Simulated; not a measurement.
# SiN2C2S2, r2SCAN: a self-consistent calculation at fixed positions

Program: an electronic-structure code (development build), plane waves with its own PAW datasets. The cell is a known structure type with other elements put in, at an estimated volume. It was generated, and needn't be a real material.

## Input

Lengths are in Å, energies in eV and positions fractional. Keys for the starting density, mixing and convergence are left out.

```yaml
crystal:
  lattice:
    - [0.0, 3.765949, 0.0]
    - [5.387832, -1.882974, 0.0]
    - [1.764523, 0.0, -5.979865]
  atoms:
    - { symbol: Si, position: [0.0, 0.0, 0.0] }
    - { symbol: "N", position: [0.86201, 0.72402, 0.82944] }
    - { symbol: "N", position: [0.13799, 0.27598, 0.17056] }
    - { symbol: C, position: [0.7618, 0.5236, 0.7829] }
    - { symbol: C, position: [0.2382, 0.4764, 0.2171] }
    - { symbol: S, position: [0.6218, 0.2436, 0.739] }
    - { symbol: S, position: [0.3782, 0.7564, 0.261] }
kpoints:
  mp_grid: { grid: [5, 4, 3], shift: [0.5, 0.0, 0.0] }
magnetization:
  spin_polarized: false
scf:
  occupations: { method: fermi_dirac }
  lower_state_search: "off"
hamiltonian:
  pseudopotentials: { kind: paw }
  xc: r2scan
basis:
  ecutwfc: 500
```

## Result

- Free energy: -3720.6251 eV per cell, -531.5179 eV per atom (its zero depends on the PAW datasets)
- Energy extrapolated to zero smearing: -3720.6240 eV per cell
- Valence electrons: 34
- k-points at the start of the run: 31
- Spin: not polarised

Electrons near each atom are the smooth valence density's integral over a sphere (radii in Å: Si 1.40, N 1.02, C 1.06, S 1.32). The spheres may overlap, only waves up to 11 Å⁻¹ are summed, and the values aren't ionic charges.

| Atom | Electrons |
|---|---|
| Si 1 | 3.23 |
| N 2 | 5.32 |
| N 3 | 5.32 |
| C 4 | 4.80 |
| C 5 | 4.80 |
| S 6 | 5.74 |
| S 7 | 5.74 |

Long-wave Fourier components of the smooth valence density, as its integral over the cell times exp(-iG·r), in electrons:

| h k l | d, Å | Re | Im |
|---|---|---|---|
| 0 0 1 | 5.980 | 7.81 | 0.00 |
| 0 1 0 | 5.168 | -4.97 | 0.00 |
| 0 1 1 | 4.608 | 0.33 | 0.00 |
| 1 0 0 | 3.538 | 2.09 | 0.00 |
| 1 -1 0 | 3.538 | 2.09 | 0.00 |
| 0 1 -1 | 3.456 | 0.67 | 0.00 |
| 1 0 1 | 3.183 | -9.52 | 0.00 |
| 1 -1 -1 | 3.183 | -9.52 | 0.00 |
| 0 0 2 | 2.990 | -11.6 | 0.00 |
| 0 1 2 | 2.979 | -1.08 | 0.00 |
| 1 -1 1 | 2.924 | 15.2 | 0.00 |
| 1 0 -1 | 2.924 | 15.2 | 0.00 |
| 0 2 1 | 2.662 | 2.13 | 0.00 |
| 0 2 0 | 2.584 | -5.54 | 0.00 |

This state isn't known to be the ground state.
